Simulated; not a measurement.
# OSe2Ru2, PBEsol +U: a self-consistent calculation at fixed positions

Program: an electronic-structure code (development build), plane waves with its own PAW datasets. The cell is a crystal's, with a point defect. It was generated, and needn't be a real material.

## Input

Lengths are in Å, energies in eV and positions fractional. Keys for the starting density, mixing and convergence are left out.

```yaml
crystal:
  lattice:
    - [3.687693, -0.004862, -0.015102]
    - [-0.004862, 3.607774, -0.021268]
    - [-0.027014, -0.038043, 6.51452]
  atoms:
    - { symbol: O, position: [0.581463, 0.53641, 0.025502], spin: 0.0 }
    - { symbol: Se, position: [0.93136, 0.480099, 0.59784], spin: 0.0 }
    - { symbol: Se, position: [0.530391, 0.020079, 0.344385], spin: 0.0 }
    - { symbol: Ru, position: [0.99044, 0.428207, 0.211789], spin: 2.0 }
    - { symbol: Ru, position: [0.496109, 0.987144, 0.782197], spin: -2.0 }
kpoints:
  mp_grid: { grid: [5, 5, 3], shift: [0.0, 0.0, 0.5] }
magnetization:
  spin_polarized: true
scf:
  occupations: { method: fermi_dirac }
hamiltonian:
  pseudopotentials: { kind: paw }
  xc: pbesol
  hubbard:
    projectors: all-electron-ortho-atomic
    sites:
      - { species: Ru, l: d, u_eff: 2.94 }
      - { species: Se, l: p, u_eff: 0.0 }
    v: [{ species: [Ru, Se], l: [d, p], v: 1.08, r_cut: 2.898 }]
basis:
  ecutwfc: 420
```

## Result

- Free energy: -23033.7520 eV per cell, -4606.7504 eV per atom (its zero depends on the PAW datasets)
- Energy extrapolated to zero smearing: -23033.7206 eV per cell
- Valence electrons: 70
- k-points at the start of the run: 38
- Spin: collinear
- Total spin moment of the cell: about -1.9 μB

Electrons near each atom are the smooth valence density's integral over a sphere (radii in Å: O 0.95, Se 1.40, Ru 1.40). The spheres may overlap, only waves up to 11 Å⁻¹ are summed, and the values aren't ionic charges. The spin moments are the program's own, from other spheres that don't overlap.

| Atom | Electrons | Spin moment, μB |
|---|---|---|
| O 1 | 5.53 | 0.00 |
| Se 2 | 14.97 | 0.01 |
| Se 3 | 14.99 | 0.00 |
| Ru 4 | 15.17 | 0.47 |
| Ru 5 | 14.59 | -2.08 |

Long-wave Fourier components of the smooth valence density, as its integral over the cell times exp(-iG·r), in electrons:

| h k l | d, Å | Re | Im |
|---|---|---|---|
| 0 0 1 | 6.514 | -8.20 | -4.48 |
| 1 0 0 | 3.688 | -5.08 | 10.2 |
| 0 1 0 | 3.608 | -3.70 | -5.87 |
| 0 0 2 | 3.257 | -14.8 | -2.34 |
| 1 0 -1 | 3.220 | -6.02 | 1.49 |
| 1 0 1 | 3.198 | -5.51 | -6.81 |
| 0 1 -1 | 3.172 | 3.68 | -1.65 |
| 0 1 1 | 3.140 | -6.90 | 5.72 |
| 1 -1 0 | 2.582 | -30.9 | 0.25 |
| 1 1 0 | 2.575 | -29.8 | -9.62 |
| 1 0 -2 | 2.451 | 0.47 | 24.1 |
| 0 1 -2 | 2.432 | -9.37 | -21.1 |
| 1 0 2 | 2.431 | 6.17 | -19.8 |
| 1 1 -1 | 2.407 | 9.04 | -2.36 |

This state isn't known to be the ground state.
